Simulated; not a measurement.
# Sm2O2, r2SCAN: a self-consistent calculation at fixed positions

Program: an electronic-structure code (development build), plane waves with its own PAW datasets. The cell is a known structure type with other elements put in, at an estimated volume. It was generated, and needn't be a real material.

## Input

Lengths are in Å, energies in eV and positions fractional. Keys for the starting density, mixing and convergence are left out.

```yaml
crystal:
  lattice:
    - [5.11184718, 2.55592359, 2.55592359]
    - [2.55592359, 5.11184718, 2.55592359]
    - [2.55592359, 2.55592359, 5.11184718]
  atoms:
    - { symbol: Sm, position: [0.0, 0.0, 0.0], spin: 6.0 }
    - { symbol: Sm, position: [0.5, 0.5, 0.5], spin: 6.0 }
    - { symbol: O, position: [0.25, 0.25, 0.25] }
    - { symbol: O, position: [0.75, 0.75, 0.75] }
kpoints:
  mp_grid: { grid: [6, 6, 6], shift: [0.5, 0.5, 0.5] }
magnetization:
  spin_polarized: true
scf:
  occupations: { method: fermi_dirac }
hamiltonian:
  pseudopotentials: { kind: paw }
  xc: r2scan
basis:
  ecutwfc: 500
```

## Result

- Free energy: -17660.6763 eV per cell, -4415.1691 eV per atom (its zero depends on the PAW datasets)
- Energy extrapolated to zero smearing: -17660.6064 eV per cell
- Valence electrons: 44
- k-points at the start of the run: 108 (the crystal's symmetry wasn't imposed)
- Spin: collinear
- Total spin moment of the cell: about 11.8 μB

Electrons near each atom are the smooth valence density's integral over a sphere (radii in Å: Sm 1.40, O 0.95). The spheres may overlap, only waves up to 11 Å⁻¹ are summed, and the values aren't ionic charges. The spin moments are the program's own, from other spheres that don't overlap.

| Atom | Electrons | Spin moment, μB |
|---|---|---|
| Sm 1 | 13.82 | 5.57 |
| Sm 2 | 13.82 | 5.57 |
| O 3 | 5.66 | -0.07 |
| O 4 | 5.66 | -0.07 |

Long-wave Fourier components of the smooth valence density, as its integral over the cell times exp(-iG·r), in electrons:

| h k l | d, Å | Re | Im |
|---|---|---|---|
| 0 1 1 | 2.951 | 8.31 | 0.00 |
| 1 0 1 | 2.951 | 8.31 | 0.00 |
| 1 1 0 | 2.951 | 8.31 | 0.00 |
| 2 2 2 | 2.951 | 8.31 | 0.00 |
| 1 1 2 | 2.556 | 23.0 | 0.00 |
| 2 1 1 | 2.556 | 23.0 | 0.00 |
| 1 2 1 | 2.556 | 23.0 | 0.00 |
| 2 2 3 | 1.968 | 0.02 | 0.00 |
| 2 3 2 | 1.968 | -0.02 | 0.00 |
| 0 1 -1 | 1.807 | 13.6 | 0.00 |
| 1 0 -1 | 1.807 | 13.6 | 0.00 |
| 3 2 3 | 1.807 | 13.6 | 0.00 |
| 1 -1 0 | 1.807 | 13.6 | 0.00 |
| 2 3 3 | 1.807 | 13.6 | 0.00 |

This state isn't known to be the ground state. An open f shell has many self-consistent states, and a run often ends in a higher one.
